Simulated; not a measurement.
# AuLi2Sb, PBE: a self-consistent calculation at fixed positions

Program: an electronic-structure code (development build), plane waves with its own PAW datasets. The cell matches entry 1510216 of the Crystallography Open Database, at 1.022 times its volume per atom.

## Input

Lengths are in Å, energies in eV and positions fractional. Keys for the starting density, mixing and convergence are left out.

```yaml
crystal:
  lattice:
    - [0.0, 3.244358, 3.244358]
    - [3.244358, 0.0, 3.244358]
    - [3.244358, 3.244358, 0.0]
  atoms:
    - { symbol: Au, position: [0.75, 0.75, 0.75] }
    - { symbol: Li, position: [0.5, 0.5, 0.5] }
    - { symbol: Sb, position: [0.0, 0.0, 0.0] }
    - { symbol: Li, position: [0.25, 0.25, 0.25] }
kpoints:
  mp_grid: { grid: [5, 5, 5], shift: [0.0, 0.0, 0.0] }
magnetization:
  spin_polarized: false
scf:
  occupations: { method: fermi_dirac }
  lower_state_search: "off"
hamiltonian:
  pseudopotentials: { kind: paw }
  xc: pbe
basis:
  ecutwfc: 420
```

## Result

- Free energy: -20045.2557 eV per cell, -5011.3139 eV per atom (its zero depends on the PAW datasets)
- Energy extrapolated to zero smearing: -20045.2450 eV per cell
- Valence electrons: 40
- k-points at the start of the run: 10
- Spin: not polarised

Electrons near each atom are the smooth valence density's integral over a sphere (radii in Å: Au 1.40, Li 1.40, Sb 1.40). The spheres may overlap, only waves up to 11 Å⁻¹ are summed, and the values aren't ionic charges.

| Atom | Electrons |
|---|---|
| Au 1 | 17.92 |
| Li 2 | 2.72 |
| Sb 3 | 13.23 |
| Li 4 | 2.74 |

Long-wave Fourier components of the smooth valence density, as its integral over the cell times exp(-iG·r), in electrons:

| h k l | d, Å | Re | Im |
|---|---|---|---|
| 0 1 0 | 3.746 | 8.37 | 11.7 |
| 1 0 0 | 3.746 | 8.37 | 11.7 |
| 1 1 1 | 3.746 | 8.37 | -11.7 |
| 0 0 1 | 3.746 | 8.37 | 11.7 |
| 0 1 1 | 3.244 | -3.03 | 0.00 |
| 1 0 1 | 3.244 | -3.03 | 0.00 |
| 1 1 0 | 3.244 | -3.03 | 0.00 |
| 1 1 2 | 2.294 | 18.6 | 0.00 |
| 1 2 1 | 2.294 | 18.6 | 0.00 |
| 1 -1 0 | 2.294 | 18.6 | 0.00 |
| 2 1 1 | 2.294 | 18.6 | 0.00 |
| 0 1 -1 | 2.294 | 18.6 | 0.00 |
| 1 0 -1 | 2.294 | 18.6 | 0.00 |
| 0 1 2 | 1.956 | 4.20 | -5.26 |

This state isn't known to be the ground state.
